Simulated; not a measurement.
# HCl6, r2SCAN: a self-consistent calculation at fixed positions

Program: an electronic-structure code (development build), plane waves with its own PAW datasets. The cell is a known structure type with other elements put in, at an estimated volume. It was generated, and needn't be a real material.

## Input

Lengths are in Å, energies in eV and positions fractional. Keys for the starting density, mixing and convergence are left out.

```yaml
crystal:
  lattice:
    - [2.985365, 5.170801, 0.0]
    - [-2.985365, 5.170801, 0.0]
    - [-2.985365, 1.723597, 5.4529]
  atoms:
    - { symbol: H, position: [0.0, 0.0, 0.0] }
    - { symbol: Cl, position: [0.375, 0.84, 0.24] }
    - { symbol: Cl, position: [0.785, 0.135, 0.24] }
    - { symbol: Cl, position: [0.08, 0.545, 0.24] }
    - { symbol: Cl, position: [0.625, 0.16, 0.76] }
    - { symbol: Cl, position: [0.215, 0.865, 0.76] }
    - { symbol: Cl, position: [0.92, 0.455, 0.76] }
kpoints:
  mp_grid: { grid: [4, 4, 4], shift: [0.0, 0.0, 0.5] }
magnetization:
  spin_polarized: false
scf:
  occupations: { method: gaussian, width: 0.0445 }
  lower_state_search: "off"
hamiltonian:
  pseudopotentials: { kind: paw }
  xc: r2scan
basis:
  ecutwfc: 500
```

## Result

- Free energy: -6510.8354 eV per cell, -930.1193 eV per atom (its zero depends on the PAW datasets)
- Energy extrapolated to zero smearing: -6510.8249 eV per cell
- Valence electrons: 43
- k-points at the start of the run: 12
- Spin: not polarised

Electrons near each atom are the smooth valence density's integral over a sphere (radii in Å: H 0.66, Cl 1.28). The spheres may overlap, only waves up to 11 Å⁻¹ are summed, and the values aren't ionic charges.

| Atom | Electrons |
|---|---|
| H 1 | 0.34 |
| Cl 2 | 5.88 |
| Cl 3 | 5.88 |
| Cl 4 | 5.88 |
| Cl 5 | 5.88 |
| Cl 6 | 5.88 |
| Cl 7 | 5.88 |

Long-wave Fourier components of the smooth valence density, as its integral over the cell times exp(-iG·r), in electrons:

| h k l | d, Å | Re | Im |
|---|---|---|---|
| 0 0 1 | 5.453 | 2.85 | 0.00 |
| 1 0 0 | 4.930 | 4.81 | 0.00 |
| 0 1 1 | 4.930 | 4.81 | 0.00 |
| 1 1 0 | 4.930 | 4.81 | 0.00 |
| 1 0 -1 | 4.371 | 2.98 | 0.00 |
| 1 1 1 | 4.371 | 2.98 | 0.00 |
| 0 1 0 | 4.371 | 2.98 | 0.00 |
| 1 0 1 | 3.208 | -0.89 | 0.00 |
| 0 1 2 | 3.208 | -0.89 | 0.00 |
| 1 1 -1 | 3.208 | -0.89 | 0.00 |
| 2 1 0 | 2.985 | -8.98 | 0.00 |
| 1 2 1 | 2.985 | -8.98 | 0.00 |
| 1 -1 -1 | 2.985 | -8.98 | 0.00 |
| 0 1 -1 | 2.765 | -1.75 | 0.00 |

This state isn't known to be the ground state.
